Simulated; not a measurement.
# RbAg2Sn2, r2SCAN: a self-consistent calculation at fixed positions

Program: an electronic-structure code (development build), plane waves with its own PAW datasets. The cell is a known structure type with other elements put in, then strained and with its atoms displaced. It was generated, and needn't be a real material.

## Input

Lengths are in Å, energies in eV and positions fractional. Keys for the starting density, mixing and convergence are left out.

```yaml
crystal:
  lattice:
    - [0.016751, 4.942526, -0.018466]
    - [5.006788, 0.016751, -0.000814]
    - [2.51273, 2.501426, -5.885241]
  atoms:
    - { symbol: Rb, position: [0.002755, 0.992638, 0.014687] }
    - { symbol: Ag, position: [0.75223, 0.233465, 0.515195] }
    - { symbol: Ag, position: [0.260673, 0.738508, 0.509951] }
    - { symbol: Sn, position: [0.374191, 0.381783, 0.249771] }
    - { symbol: Sn, position: [0.632343, 0.627199, 0.746835] }
kpoints:
  mp_grid: { grid: [4, 4, 3], shift: [0.5, 0.0, 0.5] }
magnetization:
  spin_polarized: false
scf:
  occupations: { method: methfessel_paxton, width: 0.0233 }
  lower_state_search: "off"
hamiltonian:
  pseudopotentials: { kind: paw }
  xc: r2scan
basis:
  ecutwfc: 500
```

## Result

- Free energy: -30563.3915 eV per cell, -6112.6783 eV per atom (its zero depends on the PAW datasets)
- Energy extrapolated to zero smearing: -30563.3914 eV per cell
- Valence electrons: 75
- k-points at the start of the run: 24
- Spin: not polarised

Electrons near each atom are the smooth valence density's integral over a sphere (radii in Å: Rb 1.40, Ag 1.40, Sn 1.40). The spheres may overlap, only waves up to 11 Å⁻¹ are summed, and the values aren't ionic charges.

| Atom | Electrons |
|---|---|
| Rb 1 | 7.48 |
| Ag 2 | 18.01 |
| Ag 3 | 18.01 |
| Sn 4 | 12.18 |
| Sn 5 | 12.22 |

Long-wave Fourier components of the smooth valence density, as its integral over the cell times exp(-iG·r), in electrons:

| h k l | d, Å | Re | Im |
|---|---|---|---|
| 0 0 1 | 5.875 | -26.9 | 2.03 |
| 0 1 1 | 4.606 | -8.72 | -0.03 |
| 0 1 0 | 4.606 | -8.81 | 0.77 |
| 1 0 1 | 4.568 | -9.03 | -0.55 |
| 1 0 0 | 4.544 | -9.49 | 0.23 |
| 1 1 1 | 3.529 | -4.59 | -0.14 |
| 1 -1 0 | 3.506 | -4.42 | 3.42 |
| 0 1 2 | 3.086 | 16.0 | -0.66 |
| 0 1 -1 | 3.085 | 15.1 | 0.00 |
| 1 0 2 | 3.081 | 16.0 | -0.88 |
| 1 0 -1 | 3.059 | 17.4 | -0.01 |
| 1 1 2 | 3.033 | 29.4 | -3.46 |
| 1 1 0 | 3.018 | 29.3 | 1.33 |
| 1 -1 1 | 3.017 | 29.4 | -5.88 |

This state isn't known to be the ground state.
